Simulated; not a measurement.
# Cu2H2Cd8, a composed functional: a self-consistent calculation at fixed positions

Program: an electronic-structure code (development build), plane waves with its own PAW datasets. The cell is a known structure type with other elements put in, then strained and with its atoms displaced. It was generated, and needn't be a real material.

## Input

Lengths are in Å, energies in eV and positions fractional. Keys for the starting density, mixing and convergence are left out.

```yaml
crystal:
  lattice:
    - [5.882917, -0.104905, 0.007884]
    - [-1.044889, 7.116178, -0.048604]
    - [-0.261414, 0.105075, 5.998259]
  atoms:
    - { symbol: Cu, position: [0.54469, 0.662771, 0.229388] }
    - { symbol: Cu, position: [0.529838, 0.320735, 0.764275] }
    - { symbol: H, position: [0.996416, 0.155416, 0.253413] }
    - { symbol: H, position: [0.024169, 0.815003, 0.769654] }
    - { symbol: Cd, position: [0.243199, 0.362701, 0.409787] }
    - { symbol: Cd, position: [0.783556, 0.63888, 0.603856] }
    - { symbol: Cd, position: [0.222143, 0.926137, 0.434548] }
    - { symbol: Cd, position: [0.804041, 0.05768, 0.543854] }
    - { symbol: Cd, position: [0.706704, 0.37425, 0.071324] }
    - { symbol: Cd, position: [0.178657, 0.6239, 0.951515] }
    - { symbol: Cd, position: [0.768994, 0.846157, 0.054431] }
    - { symbol: Cd, position: [0.245581, 0.152088, 0.891511] }
kpoints:
  mp_grid: { grid: [3, 3, 3], shift: [0.5, 0.5, 0.0] }
magnetization:
  spin_polarized: false
scf:
  occupations: { method: fermi_dirac }
  lower_state_search: "off"
hamiltonian:
  pseudopotentials: { kind: paw }
  xc:
    exchange: { pbe: { weight: 1.0, kappa: 1.07, mu: 0.1461 } }
    correlation: pbe
basis:
  ecutwfc: 420
```

## Result

- Free energy: -78781.4457 eV per cell, -6565.1205 eV per atom (its zero depends on the PAW datasets)
- Energy extrapolated to zero smearing: -78781.3771 eV per cell
- Valence electrons: 200
- k-points at the start of the run: 14
- Spin: not polarised

Electrons near each atom are the smooth valence density's integral over a sphere (radii in Å: Cu 1.40, H 0.66, Cd 1.40). The spheres may overlap, only waves up to 11 Å⁻¹ are summed, and the values aren't ionic charges.

| Atom | Electrons |
|---|---|
| Cu 1 | 19.02 |
| Cu 2 | 19.31 |
| H 3 | 0.55 |
| H 4 | 0.58 |
| Cd 5 | 18.66 |
| Cd 6 | 18.74 |
| Cd 7 | 18.63 |
| Cd 8 | 18.64 |
| Cd 9 | 18.97 |
| Cd 10 | 18.66 |
| Cd 11 | 19.05 |
| Cd 12 | 18.97 |

Long-wave Fourier components of the smooth valence density, as its integral over the cell times exp(-iG·r), in electrons:

| h k l | d, Å | Re | Im |
|---|---|---|---|
| 0 1 0 | 7.096 | -11.4 | 0.98 |
| 0 0 1 | 5.999 | 4.97 | 1.93 |
| 1 0 0 | 5.801 | -13.5 | 7.90 |
| 1 -1 0 | 4.897 | 39.9 | -16.6 |
| 0 1 1 | 4.604 | 4.38 | 6.14 |
| 0 1 -1 | 4.559 | -40.7 | -0.53 |
| 1 0 -1 | 4.257 | -9.05 | -0.62 |
| 1 1 0 | 4.171 | 2.39 | 7.55 |
| 1 0 1 | 4.088 | -9.93 | 9.56 |
| 1 -1 -1 | 3.872 | -39.7 | -3.53 |
| 1 -1 1 | 3.720 | 21.9 | -11.5 |
| 0 2 0 | 3.548 | -12.7 | 0.07 |
| 1 1 -1 | 3.462 | 26.4 | 11.6 |
| 1 1 1 | 3.389 | -24.5 | 0.88 |

This state isn't known to be the ground state.
